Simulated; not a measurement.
# Bi4Cu4S8, RPBE: a self-consistent calculation at fixed positions

Program: an electronic-structure code (development build), plane waves with its own PAW datasets. The cell matches entry 8103993 of the Crystallography Open Database, at 0.972 times its volume per atom.

## Input

Lengths are in Å, energies in eV and positions fractional. Keys for the starting density, mixing and convergence are left out.

```yaml
crystal:
  lattice:
    - [6.06776276, 0.0, 0.0]
    - [0.0, 3.85364851, 0.0]
    - [0.0, 0.0, 14.37638747]
  atoms:
    - { symbol: Bi, position: [0.228, 0.25, 0.063] }
    - { symbol: Bi, position: [0.272, 0.75, 0.563] }
    - { symbol: Bi, position: [0.728, 0.25, 0.437] }
    - { symbol: Bi, position: [0.772, 0.75, 0.937] }
    - { symbol: Cu, position: [0.25, 0.25, 0.825] }
    - { symbol: Cu, position: [0.25, 0.75, 0.325] }
    - { symbol: Cu, position: [0.75, 0.25, 0.675] }
    - { symbol: Cu, position: [0.75, 0.75, 0.175] }
    - { symbol: S, position: [0.875, 0.25, 0.825] }
    - { symbol: S, position: [0.625, 0.75, 0.325] }
    - { symbol: S, position: [0.375, 0.25, 0.675] }
    - { symbol: S, position: [0.125, 0.75, 0.175] }
    - { symbol: S, position: [0.625, 0.25, 0.097] }
    - { symbol: S, position: [0.875, 0.75, 0.597] }
    - { symbol: S, position: [0.125, 0.25, 0.403] }
    - { symbol: S, position: [0.375, 0.75, 0.903] }
kpoints:
  mp_grid: { grid: [3, 5, 2], shift: [0.5, 0.0, 0.0] }
magnetization:
  spin_polarized: true
scf:
  occupations: { method: fermi_dirac }
hamiltonian:
  pseudopotentials: { kind: paw }
  xc: rpbe
total_charge: 1
basis:
  ecutwfc: 420
```

## Result

- Free energy: -83427.1257 eV per cell, -5214.1954 eV per atom (its zero depends on the PAW datasets)
- Energy extrapolated to zero smearing: -83427.0168 eV per cell
- Valence electrons: 183
- k-points at the start of the run: 12
- Spin: collinear, with every site's spin moment under 0.01 μB

Electrons near each atom are the smooth valence density's integral over a sphere (radii in Å: Bi 1.40, Cu 1.40, S 1.32). The spheres may overlap, only waves up to 11 Å⁻¹ are summed, and the values aren't ionic charges.

| Atom | Electrons |
|---|---|
| Bi 1 | 12.75 |
| Bi 2 | 12.75 |
| Bi 3 | 12.75 |
| Bi 4 | 12.75 |
| Cu 5 | 18.67 |
| Cu 6 | 18.67 |
| Cu 7 | 18.67 |
| Cu 8 | 18.67 |
| S 9 | 5.44 |
| S 10 | 5.44 |
| S 11 | 5.44 |
| S 12 | 5.44 |
| S 13 | 5.40 |
| S 14 | 5.40 |
| S 15 | 5.40 |
| S 16 | 5.40 |

Long-wave Fourier components of the smooth valence density, as its integral over the cell times exp(-iG·r), in electrons:

| h k l | d, Å | Re | Im |
|---|---|---|---|
| 0 0 2 | 7.188 | -10.7 | 0.00 |
| 1 0 1 | 5.590 | 1.12 | 0.00 |
| 1 0 -1 | 5.590 | 1.12 | 0.00 |
| 1 0 2 | 4.637 | 25.0 | 0.00 |
| 1 0 -2 | 4.637 | -25.0 | 0.00 |
| 1 0 3 | 3.761 | -5.33 | 0.00 |
| 1 0 -3 | 3.761 | -5.33 | 0.00 |
| 0 1 1 | 3.722 | 46.1 | 0.00 |
| 0 1 -1 | 3.722 | -46.1 | 0.00 |
| 0 0 4 | 3.594 | -34.2 | 0.00 |
| 1 1 1 | 3.173 | -47.1 | 0.00 |
| 1 1 -1 | 3.173 | -47.1 | 0.00 |
| 1 -1 1 | 3.173 | 47.1 | 0.00 |
| 1 -1 -1 | 3.173 | 47.1 | 0.00 |

This state isn't known to be the ground state.
